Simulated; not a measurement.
# CBr4, PBE: a self-consistent calculation at fixed positions

Program: an electronic-structure code (development build), plane waves with its own PAW datasets. The system is an isolated atom, molecule or cluster in a periodic box.

## Input

Lengths are in Å, energies in eV and positions fractional. Keys for the starting density, mixing and convergence are left out.

```yaml
crystal:
  lattice:
    - [12.925788, 0.0, 0.0]
    - [0.0, 12.983803, 0.0]
    - [0.0, 0.0, 13.003116]
  atoms:
    - { symbol: C, position: [0.495433925, 0.52473622, 0.521170807] }
    - { symbol: Br, position: [0.616498484, 0.618212085, 0.556628267] }
    - { symbol: Br, position: [0.451723606, 0.555119899, 0.381220884] }
    - { symbol: Br, position: [0.542229208, 0.381787915, 0.528963456] }
    - { symbol: Br, position: [0.383501516, 0.549237769, 0.618779116] }
kpoints:
  mp_grid: { grid: [1, 1, 1], shift: [0.0, 0.0, 0.0] }
magnetization:
  spin_polarized: false
scf:
  occupations: { method: gaussian, width: 0.0554 }
  lower_state_search: "off"
hamiltonian:
  pseudopotentials: { kind: paw }
  xc: pbe
basis:
  ecutwfc: 420
```

## Result

- Free energy: -11382.4777 eV per cell, -2276.4955 eV per atom (its zero depends on the PAW datasets)
- Energy extrapolated to zero smearing: -11382.4777 eV per cell
- Valence electrons: 32
- k-points at the start of the run: 1
- Spin: not polarised

Electrons near each atom are the smooth valence density's integral over a sphere (radii in Å: C 1.06, Br 1.40). The spheres may overlap, only waves up to 11 Å⁻¹ are summed, and the values aren't ionic charges.

| Atom | Electrons |
|---|---|
| C 1 | 3.76 |
| Br 2 | 6.06 |
| Br 3 | 6.14 |
| Br 4 | 6.13 |
| Br 5 | 6.13 |

Long-wave Fourier components of the smooth valence density, as its integral over the cell times exp(-iG·r), in electrons:

| h k l | d, Å | Re | Im |
|---|---|---|---|
| 0 0 1 | 13.003 | -26.4 | 4.03 |
| 0 1 0 | 12.984 | -26.2 | 4.87 |
| 1 0 0 | 12.926 | -26.5 | -0.33 |
| 0 1 1 | 9.188 | 20.8 | -6.41 |
| 0 1 -1 | 9.188 | 22.1 | -0.38 |
| 1 0 1 | 9.167 | 21.8 | -3.33 |
| 1 0 -1 | 9.167 | 22.2 | 1.40 |
| 1 1 0 | 9.160 | 22.0 | -1.64 |
| 1 -1 0 | 9.160 | 21.6 | 4.65 |
| 1 1 1 | 7.489 | -17.9 | 3.10 |
| 1 1 -1 | 7.489 | -17.6 | 0.46 |
| 1 -1 1 | 7.489 | -18.3 | -0.24 |
| 1 -1 -1 | 7.489 | -17.8 | -4.21 |
| 0 0 2 | 6.502 | 13.9 | -6.61 |

This state isn't known to be the ground state.
